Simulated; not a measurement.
# BrMn4Al8, a composed functional: a self-consistent calculation at fixed positions

Program: an electronic-structure code (development build), plane waves with its own PAW datasets. The cell is a known structure type with other elements put in, at an estimated volume. It was generated, and needn't be a real material.

## Input

Lengths are in Å, energies in eV and positions fractional. Keys for the starting density, mixing and convergence are left out.

```yaml
crystal:
  lattice:
    - [0.0, 0.0, 5.115851]
    - [4.432579, -4.432579, 2.557925]
    - [4.432579, 4.432579, -2.557925]
  atoms:
    - { symbol: Br, position: [0.0, 0.0, 0.0] }
    - { symbol: Mn, position: [0.5, 0.0, 0.5] }
    - { symbol: Mn, position: [0.5, 0.5, 0.0] }
    - { symbol: Mn, position: [0.0, 0.0, 0.5] }
    - { symbol: Mn, position: [0.0, 0.5, 0.0] }
    - { symbol: Al, position: [0.5, 0.781, 0.781] }
    - { symbol: Al, position: [0.281, 0.219, 0.781] }
    - { symbol: Al, position: [0.5, 0.219, 0.219] }
    - { symbol: Al, position: [0.719, 0.781, 0.219] }
    - { symbol: Al, position: [0.0, 0.3378, 0.3378] }
    - { symbol: Al, position: [0.3378, 0.6622, 0.3378] }
    - { symbol: Al, position: [0.0, 0.6622, 0.6622] }
    - { symbol: Al, position: [0.6622, 0.3378, 0.6622] }
kpoints:
  mp_grid: { grid: [4, 3, 3], shift: [0.0, 0.0, 0.0] }
magnetization:
  spin_polarized: false
scf:
  occupations: { method: fermi_dirac }
  lower_state_search: "off"
hamiltonian:
  pseudopotentials: { kind: paw }
  xc:
    exchange: { pbe: { weight: 1.0, kappa: 0.612, mu: 0.2713 } }
    correlation: lyp
basis:
  ecutwfc: 420
```

## Result

- Free energy: -22800.3189 eV per cell, -1753.8707 eV per atom (its zero depends on the PAW datasets)
- Energy extrapolated to zero smearing: -22800.1010 eV per cell
- Valence electrons: 91
- k-points at the start of the run: 14
- Spin: not polarised

Electrons near each atom are the smooth valence density's integral over a sphere (radii in Å: Br 1.40, Mn 1.40, Al 1.40). The spheres may overlap, only waves up to 11 Å⁻¹ are summed, and the values aren't ionic charges.

| Atom | Electrons |
|---|---|
| Br 1 | 6.10 |
| Mn 2 | 14.76 |
| Mn 3 | 14.76 |
| Mn 4 | 14.76 |
| Mn 5 | 14.76 |
| Al 6 | 2.34 |
| Al 7 | 2.33 |
| Al 8 | 2.34 |
| Al 9 | 2.33 |
| Al 10 | 2.19 |
| Al 11 | 2.19 |
| Al 12 | 2.19 |
| Al 13 | 2.19 |

Long-wave Fourier components of the smooth valence density, as its integral over the cell times exp(-iG·r), in electrons:

| h k l | d, Å | Re | Im |
|---|---|---|---|
| 0 0 1 | 6.269 | 2.87 | 0.00 |
| 0 1 0 | 6.269 | 2.87 | 0.00 |
| 0 1 1 | 4.433 | -44.0 | 0.00 |
| 0 1 -1 | 4.433 | -43.9 | 0.00 |
| 1 0 0 | 4.431 | 2.61 | 0.00 |
| 1 0 -1 | 4.431 | 2.61 | 0.00 |
| 1 1 0 | 4.431 | 2.61 | 0.00 |
| 1 1 -1 | 4.431 | 2.61 | 0.00 |
| 0 0 2 | 3.134 | 42.6 | 0.00 |
| 0 2 0 | 3.134 | 42.6 | 0.00 |
| 1 0 1 | 3.134 | 2.91 | 0.00 |
| 1 1 1 | 3.134 | 2.91 | 0.00 |
| 1 -1 0 | 3.134 | 2.91 | 0.00 |
| 1 -1 -1 | 3.134 | 2.91 | 0.00 |

This state isn't known to be the ground state.
